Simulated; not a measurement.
# Ir2Se4, PBE0: a self-consistent calculation at fixed positions

Program: an electronic-structure code (development build), plane waves with its own PAW datasets. The cell is a known structure type with other elements put in, at an estimated volume. It was generated, and needn't be a real material.

## Input

Lengths are in Å, energies in eV and positions fractional. Keys for the starting density, mixing and convergence are left out.

```yaml
crystal:
  lattice:
    - [1.61087107, 2.79010724, 0.0]
    - [-1.61087107, 2.79010724, 0.0]
    - [0.0, 0.0, 12.7009112]
  atoms:
    - { symbol: Ir, position: [0.33333, 0.33334, 0.25], spin: 1.0 }
    - { symbol: Ir, position: [0.66666, 0.66667, 0.75], spin: 1.0 }
    - { symbol: Se, position: [0.33333, 0.33334, 0.621] }
    - { symbol: Se, position: [0.66666, 0.66667, 0.121] }
    - { symbol: Se, position: [0.33333, 0.33334, 0.879] }
    - { symbol: Se, position: [0.66667, 0.66667, 0.379] }
kpoints:
  mp_grid: { grid: [3, 3, 1], shift: [0, 0, 0] }
magnetization:
  spin_polarized: true
scf:
  occupations: { method: gaussian, width: 0.0347 }
hamiltonian:
  pseudopotentials: { kind: paw }
  xc: pbe0
basis:
  ecutwfc: 420
```

## Result

The hybrid ran on the mesh above. Its free energy and density were then corrected to a 6×6×2 mesh, by adding the change that a PBE run showed between the two meshes.

- Free energy: -45749.1823 eV per cell, -7624.8637 eV per atom (its zero depends on the PAW datasets)
- Valence electrons: 98
- k-points at the start of the run: 3
- Spin: collinear
- Total spin moment of the cell: about 0.0 μB

Electrons near each atom are the smooth valence density's integral over a sphere (radii in Å: Ir 1.40, Se 1.40). The spheres may overlap, only waves up to 11 Å⁻¹ are summed, and the values aren't ionic charges. The spin moments are the program's own, from other spheres that don't overlap.

| Atom | Electrons | Spin moment, μB |
|---|---|---|
| Ir 1 | 16.19 | 0.11 |
| Ir 2 | 16.19 | 0.11 |
| Se 3 | 15.15 | 0.07 |
| Se 4 | 15.15 | 0.07 |
| Se 5 | 15.15 | 0.07 |
| Se 6 | 15.15 | 0.07 |

Long-wave Fourier components of the smooth valence density, as its integral over the cell times exp(-iG·r), in electrons:

| h k l | d, Å | Re | Im |
|---|---|---|---|
| 0 0 2 | 6.351 | -26.9 | 0.00 |
| 0 0 4 | 3.175 | -23.4 | 0.00 |
| 0 1 0 | 2.790 | -29.8 | 0.00 |
| 1 1 0 | 2.790 | -29.8 | 0.00 |
| 1 0 0 | 2.790 | -29.8 | 0.00 |
| 0 1 1 | 2.725 | 8.66 | 0.00 |
| 0 1 -1 | 2.725 | -8.66 | 0.00 |
| 1 1 1 | 2.725 | -8.66 | 0.00 |
| 1 1 -1 | 2.725 | 8.66 | 0.00 |
| 1 0 1 | 2.725 | 8.66 | 0.00 |
| 1 0 -1 | 2.725 | -8.66 | 0.00 |
| 0 1 2 | 2.554 | 7.27 | 0.00 |
| 0 1 -2 | 2.554 | 7.27 | 0.00 |
| 1 1 2 | 2.554 | 7.27 | 0.00 |

This state isn't known to be the ground state.
